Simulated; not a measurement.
# RuSr2H6, r2SCAN: a self-consistent calculation at fixed positions

Program: an electronic-structure code (development build), plane waves with its own PAW datasets. The cell is strained, with displaced atoms. It was generated, and needn't be a real material.

## Input

Lengths are in Å, energies in eV and positions fractional. Keys for the starting density, mixing and convergence are left out.

```yaml
crystal:
  lattice:
    - [-0.094823, 3.703111, 3.814442]
    - [3.986806, -0.105603, 3.825223]
    - [4.048858, 3.775944, -0.167656]
  atoms:
    - { symbol: Ru, position: [0.03477, 0.964889, 0.019745] }
    - { symbol: Sr, position: [0.286388, 0.221256, 0.276167] }
    - { symbol: Sr, position: [0.758886, 0.780183, 0.722399] }
    - { symbol: H, position: [0.824904, 0.251511, 0.210417] }
    - { symbol: H, position: [0.159701, 0.801904, 0.263425] }
    - { symbol: H, position: [0.198938, 0.795573, 0.744464] }
    - { symbol: H, position: [0.755415, 0.225958, 0.749281] }
    - { symbol: H, position: [0.222209, 0.257887, 0.776679] }
    - { symbol: H, position: [0.73816, 0.785832, 0.224067] }
kpoints:
  mp_grid: { grid: [4, 4, 4], shift: [0.5, 0.0, 0.5] }
magnetization:
  spin_polarized: true
scf:
  occupations: { method: gaussian, width: 0.0229 }
hamiltonian:
  pseudopotentials: { kind: paw }
  xc: r2scan
basis:
  ecutwfc: 500
```

## Result

- Free energy: -13100.6437 eV per cell, -1455.6271 eV per atom (its zero depends on the PAW datasets)
- Energy extrapolated to zero smearing: -13100.6437 eV per cell
- Valence electrons: 42
- k-points at the start of the run: 32
- Spin: collinear, with every site's spin moment under 0.01 μB

Electrons near each atom are the smooth valence density's integral over a sphere (radii in Å: Ru 1.40, Sr 1.40, H 0.66). The spheres may overlap, only waves up to 11 Å⁻¹ are summed, and the values aren't ionic charges.

| Atom | Electrons |
|---|---|
| Ru 1 | 15.37 |
| Sr 2 | 7.99 |
| Sr 3 | 8.00 |
| H 4 | 0.63 |
| H 5 | 0.85 |
| H 6 | 0.66 |
| H 7 | 0.61 |
| H 8 | 0.63 |
| H 9 | 0.64 |

Long-wave Fourier components of the smooth valence density, as the integral over the cell of the density times exp(-iG·r), in electrons:

| h k l | d, Å | Re | Im |
|---|---|---|---|
| 0 0 1 | 4.638 | 10.9 | -1.56 |
| 0 1 0 | 4.547 | 15.7 | 2.72 |
| 1 0 0 | 4.517 | 12.5 | -2.50 |
| 1 1 1 | 4.379 | 13.0 | -1.60 |
| 0 1 1 | 4.063 | 1.39 | 0.78 |
| 1 1 0 | 3.898 | 1.60 | 1.73 |
| 1 0 1 | 3.789 | 1.28 | -2.51 |
| 1 0 -1 | 2.870 | 16.5 | -1.69 |
| 1 -1 0 | 2.785 | 15.1 | -5.05 |
| 0 1 -1 | 2.783 | 14.9 | 2.87 |
| 1 2 1 | 2.759 | 15.7 | 0.24 |
| 1 1 2 | 2.758 | 15.2 | -3.60 |
| 2 1 1 | 2.656 | 14.1 | -5.84 |
| 0 1 2 | 2.456 | 8.21 | -0.29 |

This state isn't known to be the ground state.
